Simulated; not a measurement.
# La2O2Se, a composed functional: a self-consistent calculation at fixed positions

Program: an electronic-structure code (development build), plane waves with its own PAW datasets. The cell matches entry 2310832 of the Crystallography Open Database, at 0.996 times its volume per atom.

## Input

Lengths are in Å, energies in eV and positions fractional. Keys for the starting density, mixing and convergence are left out.

```yaml
crystal:
  lattice:
    - [4.06456963, 0.0, 0.0]
    - [-2.03228482, 3.52001717, 0.0]
    - [0.0, 0.0, 7.11449485]
  atoms:
    - { symbol: La, position: [0.3333, 0.6667, 0.29] }
    - { symbol: La, position: [0.6667, 0.3333, 0.71] }
    - { symbol: O, position: [0.3333, 0.6667, 0.62] }
    - { symbol: O, position: [0.6667, 0.3333, 0.38] }
    - { symbol: Se, position: [0.0, 0.0, 0.0] }
kpoints:
  mp_grid: { grid: [5, 5, 3], shift: [0.0, 0.0, 0.5] }
magnetization:
  spin_polarized: false
scf:
  occupations: { method: gaussian, width: 0.215 }
  lower_state_search: "off"
hamiltonian:
  pseudopotentials: { kind: paw }
  xc:
    exchange: { pbe: { weight: 1.0, kappa: 0.826, mu: 0.1246 } }
    correlation: pbe
basis:
  ecutwfc: 420
```

## Result

- Free energy: -18851.9232 eV per cell, -3770.3846 eV per atom (its zero depends on the PAW datasets)
- Energy extrapolated to zero smearing: -18851.9232 eV per cell
- Valence electrons: 50
- k-points at the start of the run: 24
- Spin: not polarised

Electrons near each atom are the smooth valence density's integral over a sphere (radii in Å: La 1.40, O 0.95, Se 1.40). The spheres may overlap, only waves up to 11 Å⁻¹ are summed, and the values aren't ionic charges.

| Atom | Electrons |
|---|---|
| La 1 | 8.27 |
| La 2 | 8.27 |
| O 3 | 5.65 |
| O 4 | 5.65 |
| Se 5 | 15.11 |

Long-wave Fourier components of the smooth valence density, as its integral over the cell times exp(-iG·r), in electrons:

| h k l | d, Å | Re | Im |
|---|---|---|---|
| 0 0 1 | 7.114 | 2.10 | 0.00 |
| 0 0 2 | 3.557 | 3.66 | 0.00 |
| 1 -1 0 | 3.520 | 1.83 | 0.00 |
| 0 1 0 | 3.520 | 1.84 | 0.00 |
| 1 0 0 | 3.520 | 1.84 | 0.00 |
| 1 -1 1 | 3.155 | 17.7 | 0.00 |
| 1 -1 -1 | 3.155 | 14.1 | 0.00 |
| 0 1 1 | 3.155 | 17.7 | 0.00 |
| 0 1 -1 | 3.155 | 14.1 | 0.00 |
| 1 0 1 | 3.155 | 14.1 | 0.00 |
| 1 0 -1 | 3.155 | 17.7 | 0.00 |
| 1 -1 2 | 2.502 | 16.1 | 0.00 |
| 1 -1 -2 | 2.502 | 7.33 | 0.00 |
| 0 1 2 | 2.502 | 16.1 | 0.00 |

This state isn't known to be the ground state.
